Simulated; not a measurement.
# SrH6B2Sn, PBE: a self-consistent calculation at fixed positions

Program: an electronic-structure code (development build), plane waves with its own PAW datasets. The cell is a known structure type with other elements put in, then strained and with its atoms displaced. It was generated, and needn't be a real material.

## Input

Lengths are in Å, energies in eV and positions fractional. Keys for the starting density, mixing and convergence are left out.

```yaml
crystal:
  lattice:
    - [2.400555, 4.095793, -0.000682]
    - [-2.486361, 4.145333, -0.008225]
    - [-2.449226, 1.39247, 5.520919]
  atoms:
    - { symbol: Sr, position: [0.981718, 0.007717, 0.993589] }
    - { symbol: H, position: [0.441179, 0.237732, 0.734701] }
    - { symbol: H, position: [0.328434, 0.715934, 0.730536] }
    - { symbol: H, position: [0.966574, 0.587749, 0.73358] }
    - { symbol: H, position: [0.54314, 0.790471, 0.261738] }
    - { symbol: H, position: [0.668579, 0.272729, 0.252737] }
    - { symbol: H, position: [0.065204, 0.416314, 0.258584] }
    - { symbol: B, position: [0.271257, 0.473064, 0.792748] }
    - { symbol: B, position: [0.738009, 0.535194, 0.204773] }
    - { symbol: Sn, position: [0.506521, 0.979569, 0.503024] }
kpoints:
  mp_grid: { grid: [5, 5, 3], shift: [0.5, 0.0, 0.5] }
magnetization:
  spin_polarized: false
scf:
  occupations: { method: fermi_dirac }
  lower_state_search: "off"
hamiltonian:
  pseudopotentials: { kind: paw }
  xc: pbe
basis:
  ecutwfc: 420
```

## Result

- Free energy: -9972.7017 eV per cell, -997.2702 eV per atom (its zero depends on the PAW datasets)
- Energy extrapolated to zero smearing: -9972.6850 eV per cell
- Valence electrons: 36
- k-points at the start of the run: 38
- Spin: not polarised

Electrons near each atom are the smooth valence density's integral over a sphere (radii in Å: Sr 1.40, H 0.66, B 1.15, Sn 1.40). The spheres may overlap, only waves up to 11 Å⁻¹ are summed, and the values aren't ionic charges.

| Atom | Electrons |
|---|---|
| Sr 1 | 8.03 |
| H 2 | 0.78 |
| H 3 | 0.78 |
| H 4 | 0.77 |
| H 5 | 0.73 |
| H 6 | 0.70 |
| H 7 | 0.71 |
| B 8 | 3.18 |
| B 9 | 2.87 |
| Sn 10 | 12.24 |

Long-wave Fourier components of the smooth valence density, as its integral over the cell times exp(-iG·r), in electrons:

| h k l | d, Å | Re | Im |
|---|---|---|---|
| 0 0 1 | 5.526 | -2.97 | 0.55 |
| 0 1 1 | 4.105 | -4.94 | -1.43 |
| 1 0 0 | 4.041 | -5.19 | 0.87 |
| 1 1 0 | 4.000 | -5.08 | -0.09 |
| 0 1 0 | 3.781 | 10.2 | 1.02 |
| 1 0 -1 | 3.720 | 10.2 | 0.38 |
| 1 1 1 | 3.686 | 10.2 | 1.51 |
| 0 1 2 | 2.959 | 16.3 | 0.97 |
| 1 0 1 | 2.940 | 16.1 | 0.29 |
| 1 1 -1 | 2.925 | 16.0 | 0.70 |
| 0 0 2 | 2.763 | 6.34 | -0.18 |
| 0 1 -1 | 2.617 | -3.57 | -1.22 |
| 1 0 -2 | 2.592 | -3.51 | 0.38 |
| 1 1 2 | 2.580 | -3.52 | -0.05 |

This state isn't known to be the ground state.
